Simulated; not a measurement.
# Ba4OSb2, PBE with spin-orbit coupling: a self-consistent calculation at fixed positions

Program: an electronic-structure code (development build), plane waves with its own PAW datasets. The cell matches entry 8104197 of the Crystallography Open Database, at 0.989 times its volume per atom.

## Input

Lengths are in Å, energies in eV and positions fractional. Keys for the starting density, mixing and convergence are left out.

```yaml
crystal:
  lattice:
    - [0.0, 5.096931, 0.0]
    - [5.096931, 0.0, 0.0]
    - [2.548465, 2.548465, -8.939554]
  atoms:
    - { symbol: Ba, position: [0.32751, 0.32751, 0.34498] }
    - { symbol: Ba, position: [0.67249, 0.67249, 0.65502] }
    - { symbol: O, position: [0.5, 0.5, 0.0] }
    - { symbol: Sb, position: [0.1368, 0.1368, 0.7264] }
    - { symbol: Sb, position: [0.8632, 0.8632, 0.2736] }
    - { symbol: Ba, position: [0.5, 0.0, 0.0] }
    - { symbol: Ba, position: [0.0, 0.5, 0.0] }
kpoints:
  mp_grid: { grid: [4, 4, 2], shift: [0.0, 0.0, 0.5] }
magnetization:
  noncollinear: true
  spin_orbit: true
scf:
  occupations: { method: fermi_dirac }
hamiltonian:
  pseudopotentials: { kind: paw_fr }
  xc: pbe
basis:
  ecutwfc: 420
```

## Result

- Free energy: -37366.4119 eV per cell, -5338.0588 eV per atom (its zero depends on the PAW datasets)
- Energy extrapolated to zero smearing: -37366.4076 eV per cell
- Valence electrons: 76
- k-points at the start of the run: 10
- Spin: spinor wavefunctions, with every site's spin moment under 0.01 μB

Electrons near each atom are the smooth valence density's integral over a sphere (radii in Å: Ba 1.40, O 0.95, Sb 1.40). The spheres may overlap, only waves up to 11 Å⁻¹ are summed, and the values aren't ionic charges.

| Atom | Electrons |
|---|---|
| Ba 1 | 7.35 |
| Ba 2 | 7.35 |
| O 3 | 5.64 |
| Sb 4 | 13.23 |
| Sb 5 | 13.23 |
| Ba 6 | 7.47 |
| Ba 7 | 7.47 |

Long-wave Fourier components of the smooth valence density, as its integral over the cell times exp(-iG·r), in electrons:

| h k l | d, Å | Re | Im |
|---|---|---|---|
| 0 0 1 | 8.940 | 9.35 | 0.00 |
| 0 1 0 | 4.902 | 4.49 | 0.00 |
| 1 0 0 | 4.902 | 4.49 | 0.00 |
| 0 1 1 | 4.902 | 4.49 | 0.00 |
| 1 0 1 | 4.902 | 4.49 | 0.00 |
| 0 0 2 | 4.470 | -9.49 | 0.00 |
| 0 1 2 | 3.873 | -13.6 | 0.00 |
| 0 1 -1 | 3.873 | -13.6 | 0.00 |
| 1 0 2 | 3.873 | -13.6 | 0.00 |
| 1 0 -1 | 3.873 | -13.6 | 0.00 |
| 1 -1 0 | 3.604 | 25.6 | 0.00 |
| 1 1 1 | 3.604 | 25.6 | 0.00 |
| 1 1 2 | 3.343 | -10.8 | 0.00 |
| 1 -1 1 | 3.343 | -10.8 | 0.00 |

This state isn't known to be the ground state.
